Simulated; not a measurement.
# RhLi3, HSE06: a self-consistent calculation at fixed positions

Program: an electronic-structure code (development build), plane waves with its own PAW datasets. The cell is a known structure type with other elements put in, at an estimated volume. It was generated, and needn't be a real material.

## Input

Lengths are in Å, energies in eV and positions fractional. Keys for the starting density, mixing and convergence are left out.

```yaml
crystal:
  lattice:
    - [0.0, 3.018877, 3.018877]
    - [3.018877, 0.0, 3.018877]
    - [3.018877, 3.018877, 0.0]
  atoms:
    - { symbol: Rh, position: [0.0, 0.0, 0.0], spin: 1.0 }
    - { symbol: Li, position: [0.25, 0.25, 0.25] }
    - { symbol: Li, position: [0.75, 0.75, 0.75] }
    - { symbol: Li, position: [0.5, 0.5, 0.5] }
kpoints:
  mp_grid: { grid: [3, 3, 3], shift: [0, 0, 0] }
magnetization:
  spin_polarized: true
scf:
  occupations: { method: fermi_dirac, width: 0.0156 }
hamiltonian:
  pseudopotentials: { kind: paw }
  xc: hse06
basis:
  ecutwfc: 420
```

## Result

The hybrid ran on the mesh above. Its free energy and density were then corrected to a 5×5×5 mesh, by adding the change that a PBE run showed between the two meshes.

- Free energy: -7019.2797 eV per cell, -1754.8199 eV per atom (its zero depends on the PAW datasets)
- Valence electrons: 26
- k-points at the start of the run: 4
- Spin: collinear, with every site's spin moment under 0.01 μB

Electrons near each atom are the smooth valence density's integral over a sphere (radii in Å: Rh 1.40, Li 1.40). The spheres may overlap, only waves up to 11 Å⁻¹ are summed, and the values aren't ionic charges.

| Atom | Electrons |
|---|---|
| Rh 1 | 16.20 |
| Li 2 | 2.97 |
| Li 3 | 2.97 |
| Li 4 | 2.73 |

Long-wave Fourier components of the smooth valence density, as its integral over the cell times exp(-iG·r), in electrons:

| h k l | d, Å | Re | Im |
|---|---|---|---|
| 1 1 1 | 3.486 | 10.1 | 0.00 |
| 0 0 1 | 3.486 | 10.1 | 0.00 |
| 0 1 0 | 3.486 | 10.1 | 0.00 |
| 1 0 0 | 3.486 | 10.1 | 0.00 |
| 0 1 1 | 3.019 | 8.94 | 0.00 |
| 1 0 1 | 3.019 | 8.94 | 0.00 |
| 1 1 0 | 3.019 | 8.94 | 0.00 |
| 0 1 -1 | 2.135 | 12.0 | 0.00 |
| 1 0 -1 | 2.135 | 12.0 | 0.00 |
| 1 1 2 | 2.135 | 12.0 | 0.00 |
| 1 2 1 | 2.135 | 12.0 | 0.00 |
| 1 -1 0 | 2.135 | 12.0 | 0.00 |
| 2 1 1 | 2.135 | 12.0 | 0.00 |
| 0 2 1 | 1.821 | 4.30 | 0.00 |

This state isn't known to be the ground state.
